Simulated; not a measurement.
# LaB6, r2SCAN: a self-consistent calculation at fixed positions

Program: an electronic-structure code (development build), plane waves with its own PAW datasets. The cell is a known structure type with other elements put in, at an estimated volume. It was generated, and needn't be a real material.

## Input

Lengths are in Å, energies in eV and positions fractional. Keys for the starting density, mixing and convergence are left out.

```yaml
crystal:
  lattice:
    - [4.223944, 0.0, 0.0]
    - [0.0, 4.223944, 0.0]
    - [0.0, 0.0, 4.223944]
  atoms:
    - { symbol: La, position: [0.0, 0.0, 0.0] }
    - { symbol: B, position: [0.5, 0.5, 0.207] }
    - { symbol: B, position: [0.5, 0.5, 0.793] }
    - { symbol: B, position: [0.207, 0.5, 0.5] }
    - { symbol: B, position: [0.793, 0.5, 0.5] }
    - { symbol: B, position: [0.5, 0.207, 0.5] }
    - { symbol: B, position: [0.5, 0.793, 0.5] }
kpoints:
  mp_grid: { grid: [4, 4, 4], shift: [0.0, 0.0, 0.0] }
magnetization:
  spin_polarized: false
scf:
  occupations: { method: fermi_dirac, width: 0.0338 }
  lower_state_search: "off"
hamiltonian:
  pseudopotentials: { kind: paw }
  xc: r2scan
basis:
  ecutwfc: 500
```

## Result

- Free energy: -7208.1189 eV per cell, -1029.7313 eV per atom (its zero depends on the PAW datasets)
- Energy extrapolated to zero smearing: -7208.1102 eV per cell
- Valence electrons: 29
- k-points at the start of the run: 10
- Spin: not polarised

Electrons near each atom are the smooth valence density's integral over a sphere (radii in Å: La 1.40, B 1.15). The spheres may overlap, only waves up to 11 Å⁻¹ are summed, and the values aren't ionic charges.

| Atom | Electrons |
|---|---|
| La 1 | 8.14 |
| B 2 | 3.53 |
| B 3 | 3.53 |
| B 4 | 3.53 |
| B 5 | 3.53 |
| B 6 | 3.53 |
| B 7 | 3.53 |

Long-wave Fourier components of the smooth valence density, as its integral over the cell times exp(-iG·r), in electrons:

| h k l | d, Å | Re | Im |
|---|---|---|---|
| 0 0 1 | 4.224 | -0.92 | 0.00 |
| 0 1 0 | 4.224 | -0.92 | 0.00 |
| 1 0 0 | 4.224 | -0.92 | 0.00 |
| 0 1 1 | 2.987 | 5.21 | 0.00 |
| 0 1 -1 | 2.987 | 5.21 | 0.00 |
| 1 0 1 | 2.987 | 5.21 | 0.00 |
| 1 0 -1 | 2.987 | 5.21 | 0.00 |
| 1 1 0 | 2.987 | 5.21 | 0.00 |
| 1 -1 0 | 2.987 | 5.21 | 0.00 |
| 1 1 1 | 2.439 | 4.20 | 0.00 |
| 1 1 -1 | 2.439 | 4.20 | 0.00 |
| 1 -1 1 | 2.439 | 4.20 | 0.00 |
| 1 -1 -1 | 2.439 | 4.20 | 0.00 |
| 0 0 2 | 2.112 | 3.18 | 0.00 |

This state isn't known to be the ground state.
